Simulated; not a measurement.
# Te6Rb2Ir2Ag2, PBEsol with spin-orbit coupling: a self-consistent calculation at fixed positions

Program: an electronic-structure code (development build), plane waves with its own PAW datasets. The cell is a known structure type with other elements put in, at an estimated volume. It was generated, and needn't be a real material.

## Input

Lengths are in Å, energies in eV and positions fractional. Keys for the starting density, mixing and convergence are left out.

```yaml
crystal:
  lattice:
    - [8.854066, 0.0, 0.0]
    - [0.0, 4.149633, 0.0]
    - [-3.91716, 0.0, 9.95448]
  atoms:
    - { symbol: Te, position: [0.09686, 0.75, 0.86516] }
    - { symbol: Te, position: [0.90314, 0.25, 0.13484] }
    - { symbol: Rb, position: [0.74309, 0.25, 0.71155] }
    - { symbol: Rb, position: [0.25691, 0.75, 0.28845] }
    - { symbol: Te, position: [0.45401, 0.25, 0.1274] }
    - { symbol: Te, position: [0.54599, 0.75, 0.8726] }
    - { symbol: Ir, position: [0.69567, 0.75, 0.16492] }
    - { symbol: Ir, position: [0.30433, 0.25, 0.83508] }
    - { symbol: Te, position: [0.73584, 0.75, 0.4349] }
    - { symbol: Te, position: [0.26416, 0.25, 0.5651] }
    - { symbol: Ag, position: [0.07244, 0.75, 0.60204] }
    - { symbol: Ag, position: [0.92756, 0.25, 0.39796] }
kpoints:
  mp_grid: { grid: [3, 4, 2], shift: [0.0, 0.0, 0.5] }
magnetization:
  noncollinear: true
  spin_orbit: true
scf:
  occupations: { method: fermi_dirac, width: 0.0276 }
hamiltonian:
  pseudopotentials: { kind: paw_fr }
  xc: pbesol
basis:
  ecutwfc: 420
```

## Result

- Free energy: -86571.9887 eV per cell, -7214.3324 eV per atom (its zero depends on the PAW datasets)
- Energy extrapolated to zero smearing: -86571.9808 eV per cell
- Valence electrons: 186
- k-points at the start of the run: 9
- Spin: spinor wavefunctions, with every site's spin moment under 0.01 μB

Electrons near each atom are the smooth valence density's integral over a sphere (radii in Å: Te 1.40, Rb 1.40, Ir 1.40, Ag 1.40). The spheres may overlap, only waves up to 11 Å⁻¹ are summed, and the values aren't ionic charges.

| Atom | Electrons |
|---|---|
| Te 1 | 14.06 |
| Te 2 | 14.06 |
| Rb 3 | 7.47 |
| Rb 4 | 7.47 |
| Te 5 | 13.99 |
| Te 6 | 13.99 |
| Ir 7 | 15.64 |
| Ir 8 | 15.64 |
| Te 9 | 14.11 |
| Te 10 | 14.11 |
| Ag 11 | 18.09 |
| Ag 12 | 18.09 |

Long-wave Fourier components of the smooth valence density, as its integral over the cell times exp(-iG·r), in electrons:

| h k l | d, Å | Re | Im |
|---|---|---|---|
| 0 0 1 | 9.954 | -3.36 | 0.00 |
| 1 0 0 | 8.239 | 14.3 | 0.00 |
| 1 0 -1 | 7.932 | -69.8 | 0.00 |
| 1 0 1 | 5.443 | 5.56 | 0.00 |
| 1 0 -2 | 5.182 | 5.97 | 0.00 |
| 0 0 2 | 4.977 | -1.85 | 0.00 |
| 2 0 -1 | 4.421 | -7.36 | 0.00 |
| 2 0 0 | 4.120 | -7.66 | 0.00 |
| 2 0 -2 | 3.966 | 6.63 | 0.00 |
| 0 1 1 | 3.830 | -10.3 | 0.00 |
| 0 1 -1 | 3.830 | 10.3 | 0.00 |
| 1 1 0 | 3.706 | -14.8 | 0.00 |
| 1 -1 0 | 3.706 | 14.8 | 0.00 |
| 1 0 2 | 3.702 | 11.0 | 0.00 |

This state isn't known to be the ground state.
